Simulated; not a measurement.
# ZrOs, a composed functional: a self-consistent calculation at fixed positions

Program: an electronic-structure code (development build), plane waves with its own PAW datasets. The cell is strained, with displaced atoms. It was generated, and needn't be a real material.

## Input

Lengths are in Å, energies in eV and positions fractional. Keys for the starting density, mixing and convergence are left out.

```yaml
crystal:
  lattice:
    - [3.161786, 0.039057, -0.056114]
    - [0.039057, 3.205075, 0.072676]
    - [-0.056114, 0.072676, 3.278492]
  atoms:
    - { symbol: Zr, position: [0.5036, 0.543303, 0.511956] }
    - { symbol: Os, position: [0.003599, 0.982553, 0.022743] }
kpoints:
  mp_grid: { grid: [4, 4, 4], shift: [0, 0, 0] }
magnetization:
  spin_polarized: false
scf:
  occupations: { method: fermi_dirac }
hamiltonian:
  pseudopotentials: { kind: paw }
  xc:
    exchange: pbe
    correlation: pbe
    exx: { coeff: 0.13, omega: 0.225 }
basis:
  ecutwfc: 420
```

## Result

The hybrid ran on the mesh above. Its free energy and density were then corrected to a 6×6×6 mesh, by adding the change that a PBE run showed between the two meshes.

- Free energy: -15571.1788 eV per cell, -7785.5894 eV per atom (its zero depends on the PAW datasets)
- Valence electrons: 28
- k-points at the start of the run: 36
- Spin: not polarised

Electrons near each atom are the smooth valence density's integral over a sphere (radii in Å: Zr 1.40, Os 1.40). The spheres may overlap, only waves up to 11 Å⁻¹ are summed, and the values aren't ionic charges.

| Atom | Electrons |
|---|---|
| Zr 1 | 10.41 |
| Os 2 | 15.06 |

Long-wave Fourier components of the smooth valence density, as its integral over the cell times exp(-iG·r), in electrons:

| h k l | d, Å | Re | Im |
|---|---|---|---|
| 0 0 1 | 3.274 | 3.32 | -0.94 |
| 0 1 0 | 3.202 | 3.51 | 2.84 |
| 1 0 0 | 3.160 | 3.30 | -0.08 |
| 0 1 1 | 2.343 | 10.6 | -1.64 |
| 1 0 -1 | 2.315 | 10.6 | 1.00 |
| 1 1 0 | 2.278 | 10.1 | -0.60 |
| 0 1 -1 | 2.239 | 9.74 | 0.80 |
| 1 0 1 | 2.234 | 9.87 | -1.39 |
| 1 -1 0 | 2.221 | 9.71 | 0.12 |
| 1 -1 -1 | 1.888 | 1.83 | -0.84 |
| 1 1 1 | 1.876 | 1.84 | 0.74 |
| 1 1 -1 | 1.865 | 1.59 | 1.57 |
| 1 -1 1 | 1.791 | 1.41 | -1.49 |
| 0 0 2 | 1.637 | 4.94 | -1.18 |

This state isn't known to be the ground state.
